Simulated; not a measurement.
# CsHgF3, PBE: a self-consistent calculation at fixed positions

Program: an electronic-structure code (development build), plane waves with its own PAW datasets. The cell matches entry 1527533 of the Crystallography Open Database, at 1.006 times its volume per atom.

## Input

Lengths are in Å, energies in eV and positions fractional. Keys for the starting density, mixing and convergence are left out.

```yaml
crystal:
  lattice:
    - [4.579373, 0.0, 0.0]
    - [0.0, 4.579373, 0.0]
    - [0.0, 0.0, 4.579373]
  atoms:
    - { symbol: Cs, position: [0.0, 0.0, 0.0] }
    - { symbol: Hg, position: [0.5, 0.5, 0.5] }
    - { symbol: F, position: [0.0, 0.5, 0.5] }
    - { symbol: F, position: [0.5, 0.0, 0.5] }
    - { symbol: F, position: [0.5, 0.5, 0.0] }
kpoints:
  mp_grid: { grid: [4, 4, 4], shift: [0.0, 0.0, 0.0] }
magnetization:
  spin_polarized: false
scf:
  occupations: { method: fermi_dirac, width: 0.0537 }
  lower_state_search: "off"
hamiltonian:
  pseudopotentials: { kind: paw }
  xc: pbe
basis:
  ecutwfc: 420
```

## Result

- Free energy: -21910.8520 eV per cell, -4382.1704 eV per atom (its zero depends on the PAW datasets)
- Energy extrapolated to zero smearing: -21910.8519 eV per cell
- Valence electrons: 50
- k-points at the start of the run: 10
- Spin: not polarised

Electrons near each atom are the smooth valence density's integral over a sphere (radii in Å: Cs 1.40, Hg 1.40, F 0.96). The spheres may overlap, only waves up to 11 Å⁻¹ are summed, and the values aren't ionic charges.

| Atom | Electrons |
|---|---|
| Cs 1 | 6.69 |
| Hg 2 | 18.40 |
| F 3 | 6.66 |
| F 4 | 6.66 |
| F 5 | 6.66 |

Long-wave Fourier components of the smooth valence density, as its integral over the cell times exp(-iG·r), in electrons:

| h k l | d, Å | Re | Im |
|---|---|---|---|
| 0 0 1 | 4.579 | -16.9 | 0.00 |
| 0 1 0 | 4.579 | -16.9 | 0.00 |
| 1 0 0 | 4.579 | -16.9 | 0.00 |
| 0 1 1 | 3.238 | 10.9 | 0.00 |
| 0 1 -1 | 3.238 | 10.9 | 0.00 |
| 1 0 1 | 3.238 | 10.9 | 0.00 |
| 1 0 -1 | 3.238 | 10.9 | 0.00 |
| 1 1 0 | 3.238 | 10.9 | 0.00 |
| 1 -1 0 | 3.238 | 10.9 | 0.00 |
| 1 1 1 | 2.644 | 6.33 | 0.00 |
| 1 1 -1 | 2.644 | 6.33 | 0.00 |
| 1 -1 1 | 2.644 | 6.33 | 0.00 |
| 1 -1 -1 | 2.644 | 6.33 | 0.00 |
| 0 0 2 | 2.290 | 24.5 | 0.00 |

This state isn't known to be the ground state.
